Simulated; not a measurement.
# Br2F8Tl2, a composed functional: a self-consistent calculation at fixed positions

Program: an electronic-structure code (development build), plane waves with its own PAW datasets. The cell is a known structure type with other elements put in, at an estimated volume. It was generated, and needn't be a real material.

## Input

Lengths are in Å, energies in eV and positions fractional. Keys for the starting density, mixing and convergence are left out.

```yaml
crystal:
  lattice:
    - [0.0, 6.003306, 0.0]
    - [6.003306, 0.0, 0.0]
    - [3.001653, 3.001653, -5.43001]
  atoms:
    - { symbol: Br, position: [0.5, 0.0, 0.0] }
    - { symbol: Br, position: [0.0, 0.5, 0.0] }
    - { symbol: F, position: [0.7652, 0.2652, 0.7676] }
    - { symbol: F, position: [0.2652, 0.4672, 0.7676] }
    - { symbol: F, position: [0.4672, 0.9672, 0.7676] }
    - { symbol: F, position: [0.9672, 0.7652, 0.7676] }
    - { symbol: F, position: [0.7348, 0.5328, 0.2324] }
    - { symbol: F, position: [0.2348, 0.7348, 0.2324] }
    - { symbol: F, position: [0.0328, 0.2348, 0.2324] }
    - { symbol: F, position: [0.5328, 0.0328, 0.2324] }
    - { symbol: Tl, position: [0.0, 0.0, 0.0] }
    - { symbol: Tl, position: [0.5, 0.5, 0.0] }
kpoints:
  mp_grid: { grid: [4, 4, 4], shift: [0.0, 0.0, 0.0] }
magnetization:
  spin_polarized: false
scf:
  occupations: { method: fermi_dirac }
  lower_state_search: "off"
hamiltonian:
  pseudopotentials: { kind: paw }
  xc: { exchange: r2scan, correlation: pbe }
basis:
  ecutwfc: 500
```

## Result

- Free energy: -34964.0722 eV per cell, -2913.6727 eV per atom (its zero depends on the PAW datasets)
- Energy extrapolated to zero smearing: -34964.0722 eV per cell
- Valence electrons: 96
- k-points at the start of the run: 13
- Spin: not polarised

Electrons near each atom are the smooth valence density's integral over a sphere (radii in Å: Br 1.40, F 0.96, Tl 1.40). The spheres may overlap, only waves up to 11 Å⁻¹ are summed, and the values aren't ionic charges.

| Atom | Electrons |
|---|---|
| Br 1 | 7.81 |
| Br 2 | 7.81 |
| F 3 | 6.80 |
| F 4 | 6.80 |
| F 5 | 6.80 |
| F 6 | 6.80 |
| F 7 | 6.80 |
| F 8 | 6.80 |
| F 9 | 6.80 |
| F 10 | 6.80 |
| Tl 11 | 11.29 |
| Tl 12 | 11.29 |

Long-wave Fourier components of the smooth valence density, as its integral over the cell times exp(-iG·r), in electrons:

| h k l | d, Å | Re | Im |
|---|---|---|---|
| 0 0 1 | 5.430 | 36.4 | 0.00 |
| 1 1 1 | 4.245 | -7.26 | 0.00 |
| 1 -1 0 | 4.245 | -7.26 | 0.00 |
| 1 1 0 | 3.344 | 7.61 | 0.00 |
| 1 1 2 | 3.344 | 7.61 | 0.00 |
| 1 -1 1 | 3.344 | 7.61 | 0.00 |
| 1 -1 -1 | 3.344 | 7.61 | 0.00 |
| 0 2 1 | 3.002 | 5.91 | 0.00 |
| 2 0 1 | 3.002 | 5.91 | 0.00 |
| 0 0 2 | 2.715 | -23.0 | 0.00 |
| 0 2 0 | 2.627 | 14.4 | 0.00 |
| 0 2 2 | 2.627 | 14.4 | 0.00 |
| 2 0 0 | 2.627 | 14.4 | 0.00 |
| 2 0 2 | 2.627 | 14.4 | 0.00 |

This state isn't known to be the ground state.
